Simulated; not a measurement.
# MoCuN2, a composed functional: a self-consistent calculation at fixed positions

Program: an electronic-structure code (development build), plane waves with its own PAW datasets. The cell is disordered. It was generated, and needn't be a real material.

## Input

Lengths are in Å, energies in eV and positions fractional. Keys for the starting density, mixing and convergence are left out.

```yaml
crystal:
  lattice:
    - [4.671283, 0.755542, 0.399719]
    - [-0.075821, 3.352752, 0.096188]
    - [0.426187, 0.349736, 3.21921]
  atoms:
    - { symbol: Mo, position: [0.89212, 0.391612, 0.413226] }
    - { symbol: Cu, position: [0.55815, 0.885247, 0.963508] }
    - { symbol: "N", position: [0.244648, 0.361595, 0.801043] }
    - { symbol: "N", position: [0.225585, 0.852253, 0.538506] }
kpoints:
  mp_grid: { grid: [4, 5, 6], shift: [0.5, 0.5, 0.0] }
magnetization:
  spin_polarized: false
scf:
  occupations: { method: fermi_dirac, width: 0.0112 }
  lower_state_search: "off"
hamiltonian:
  pseudopotentials: { kind: paw }
  xc: { exchange: { slater: 0.62, pbe: 0.38 }, correlation: vwn5 }
basis:
  ecutwfc: 420
```

## Result

- Free energy: -12253.2034 eV per cell, -3063.3008 eV per atom (its zero depends on the PAW datasets)
- Energy extrapolated to zero smearing: -12253.2023 eV per cell
- Valence electrons: 43
- k-points at the start of the run: 60
- Spin: not polarised

Electrons near each atom are the smooth valence density's integral over a sphere (radii in Å: Mo 1.40, Cu 1.40, N 1.02). The spheres may overlap, only waves up to 11 Å⁻¹ are summed, and the values aren't ionic charges.

| Atom | Electrons |
|---|---|
| Mo 1 | 12.36 |
| Cu 2 | 18.64 |
| N 3 | 4.60 |
| N 4 | 4.58 |

Long-wave Fourier components of the smooth valence density, as its integral over the cell times exp(-iG·r), in electrons:

| h k l | d, Å | Re | Im |
|---|---|---|---|
| 1 0 0 | 4.594 | -6.63 | 4.35 |
| 0 1 0 | 3.304 | 4.75 | 4.86 |
| 0 0 1 | 3.162 | 5.45 | 3.26 |
| 1 0 1 | 2.912 | -13.4 | -2.65 |
| 1 1 0 | 2.839 | -14.5 | -11.5 |
| 1 -1 0 | 2.549 | -12.4 | 11.8 |
| 0 1 1 | 2.414 | 8.79 | 12.1 |
| 1 1 1 | 2.393 | -16.7 | -1.30 |
| 1 0 -1 | 2.378 | -19.6 | 7.93 |
| 2 0 0 | 2.297 | 5.75 | -3.91 |
| 0 1 -1 | 2.174 | 12.5 | 5.09 |
| 2 0 1 | 2.082 | 13.2 | -12.0 |
| 1 -1 1 | 2.023 | -2.73 | 13.9 |
| 2 1 0 | 1.994 | 13.8 | -4.35 |

This state isn't known to be the ground state.
